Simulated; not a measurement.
# Co4Sc4, a composed functional: a self-consistent calculation at fixed positions

Program: an electronic-structure code (development build), plane waves with its own PAW datasets. The cell is a known structure type with other elements put in, at an estimated volume. It was generated, and needn't be a real material.

## Input

Lengths are in Å, energies in eV and positions fractional. Keys for the starting density, mixing and convergence are left out.

```yaml
crystal:
  lattice:
    - [5.219472, 0.0, 0.0]
    - [0.0, 3.32781, 0.0]
    - [0.0, 0.0, 5.829554]
  atoms:
    - { symbol: Co, position: [0.0015, 0.25, 0.2007] }
    - { symbol: Co, position: [0.4985, 0.75, 0.7007] }
    - { symbol: Co, position: [0.5015, 0.25, 0.2993] }
    - { symbol: Co, position: [0.9985, 0.75, 0.7993] }
    - { symbol: Sc, position: [0.1926, 0.25, 0.5775] }
    - { symbol: Sc, position: [0.3074, 0.75, 0.0775] }
    - { symbol: Sc, position: [0.6926, 0.25, 0.9225] }
    - { symbol: Sc, position: [0.8074, 0.75, 0.4225] }
kpoints:
  mp_grid: { grid: [4, 5, 3], shift: [0.5, 0.5, 0.0] }
magnetization:
  spin_polarized: false
scf:
  occupations: { method: fermi_dirac, width: 0.0166 }
  lower_state_search: "off"
hamiltonian:
  pseudopotentials: { kind: paw }
  xc:
    exchange: { pbe: { weight: 1.0, kappa: 1.237, mu: 0.2322 } }
    correlation: lyp
basis:
  ecutwfc: 420
```

## Result

- Free energy: -29110.5153 eV per cell, -3638.8144 eV per atom (its zero depends on the PAW datasets)
- Energy extrapolated to zero smearing: -29110.5125 eV per cell
- Valence electrons: 112
- k-points at the start of the run: 12
- Spin: not polarised

Electrons near each atom are the smooth valence density's integral over a sphere (radii in Å: Co 1.39, Sc 1.40). The spheres may overlap, only waves up to 11 Å⁻¹ are summed, and the values aren't ionic charges.

| Atom | Electrons |
|---|---|
| Co 1 | 17.33 |
| Co 2 | 17.33 |
| Co 3 | 17.33 |
| Co 4 | 17.33 |
| Sc 5 | 10.42 |
| Sc 6 | 10.42 |
| Sc 7 | 10.42 |
| Sc 8 | 10.42 |

Long-wave Fourier components of the smooth valence density, as the integral over the cell of the density times exp(-iG·r), in electrons:

| h k l | d, Å | Re | Im |
|---|---|---|---|
| 1 0 1 | 3.889 | 7.52 | 0.00 |
| 1 0 -1 | 3.889 | 7.52 | 0.00 |
| 0 0 2 | 2.915 | -26.8 | 0.00 |
| 0 1 1 | 2.890 | -35.9 | 0.00 |
| 0 1 -1 | 2.890 | 35.9 | 0.00 |
| 2 0 0 | 2.610 | 29.9 | 0.00 |
| 1 0 2 | 2.545 | -17.3 | 0.00 |
| 1 0 -2 | 2.545 | 17.3 | 0.00 |
| 1 1 1 | 2.528 | 18.0 | 0.00 |
| 1 1 -1 | 2.528 | 18.0 | 0.00 |
| 1 -1 1 | 2.528 | -18.0 | 0.00 |
| 1 -1 -1 | 2.528 | -18.0 | 0.00 |
| 2 0 1 | 2.382 | 5.59 | 0.00 |
| 2 0 -1 | 2.382 | -5.59 | 0.00 |

This state isn't known to be the ground state. Spin polarisation was switched off, and a magnetic state may lie much lower.
